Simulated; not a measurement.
# KAg2PS4As, PBE with spin-orbit coupling: a self-consistent calculation at fixed positions

Program: an electronic-structure code (development build), plane waves with its own PAW datasets. The cell is a crystal's, with a point defect. It was generated, and needn't be a real material.

## Input

Lengths are in Å, energies in eV and positions fractional. Keys for the starting density, mixing and convergence are left out.

```yaml
crystal:
  lattice:
    - [-3.283166, 3.276292, 4.150169]
    - [3.658838, -3.410907, 4.565373]
    - [3.285279, 3.413019, -4.259701]
  atoms:
    - { symbol: K, position: [0.507075, 0.503412, 0.019237] }
    - { symbol: Ag, position: [0.715439, 0.228141, 0.468594] }
    - { symbol: Ag, position: [0.233236, 0.749985, 0.496639] }
    - { symbol: P, position: [0.996353, 0.021229, 0.005154] }
    - { symbol: S, position: [0.339049, 0.350817, 0.390966] }
    - { symbol: S, position: [0.665558, 0.047874, 0.984571] }
    - { symbol: S, position: [0.963313, 0.960302, 0.636365] }
    - { symbol: S, position: [0.009343, 0.646825, 0.963408] }
    - { symbol: As, position: [0.668792, 0.6761, 0.680888] }
kpoints:
  mp_grid: { grid: [4, 3, 4], shift: [0.0, 0.0, 0.5] }
magnetization:
  noncollinear: true
  spin_orbit: true
scf:
  occupations: { method: fermi_dirac }
hamiltonian:
  pseudopotentials: { kind: paw_fr }
  xc: pbe
total_charge: 2
basis:
  ecutwfc: 420
```

## Result

- Free energy: -25957.9172 eV per cell, -2884.2130 eV per atom (its zero depends on the PAW datasets)
- Energy extrapolated to zero smearing: -25957.8751 eV per cell
- Valence electrons: 89
- k-points at the start of the run: 24
- Spin: spinor wavefunctions, with every site's spin moment under 0.01 μB

Electrons near each atom are the smooth valence density's integral over a sphere (radii in Å: K 1.40, Ag 1.40, P 1.39, S 1.32, As 1.40). The spheres may overlap, only waves up to 11 Å⁻¹ are summed, and the values aren't ionic charges.

| Atom | Electrons |
|---|---|
| K 1 | 7.79 |
| Ag 2 | 17.88 |
| Ag 3 | 17.90 |
| P 4 | 5.12 |
| S 5 | 5.43 |
| S 6 | 5.41 |
| S 7 | 5.29 |
| S 8 | 5.25 |
| As 9 | 14.50 |

Long-wave Fourier components of the smooth valence density, as its integral over the cell times exp(-iG·r), in electrons:

| h k l | d, Å | Re | Im |
|---|---|---|---|
| 0 1 0 | 5.660 | -3.87 | 11.2 |
| 0 1 -1 | 5.382 | 14.5 | -1.23 |
| 1 0 0 | 5.219 | -7.46 | 12.0 |
| 1 0 -1 | 5.199 | 12.6 | 0.80 |
| 0 0 1 | 4.817 | -24.5 | 8.88 |
| 1 -1 0 | 4.804 | -6.64 | -2.18 |
| 1 1 -1 | 4.344 | -31.3 | 6.67 |
| 1 -1 -1 | 3.462 | 21.7 | -9.57 |
| 0 2 -1 | 3.364 | 28.7 | -0.35 |
| 1 -1 1 | 3.343 | 21.1 | 13.6 |
| 1 1 0 | 3.288 | 26.6 | 6.40 |
| 1 1 -2 | 3.167 | 43.6 | 11.5 |
| 2 0 -1 | 3.096 | 26.1 | 5.88 |
| 1 -2 0 | 2.983 | -11.6 | -3.73 |

This state isn't known to be the ground state.
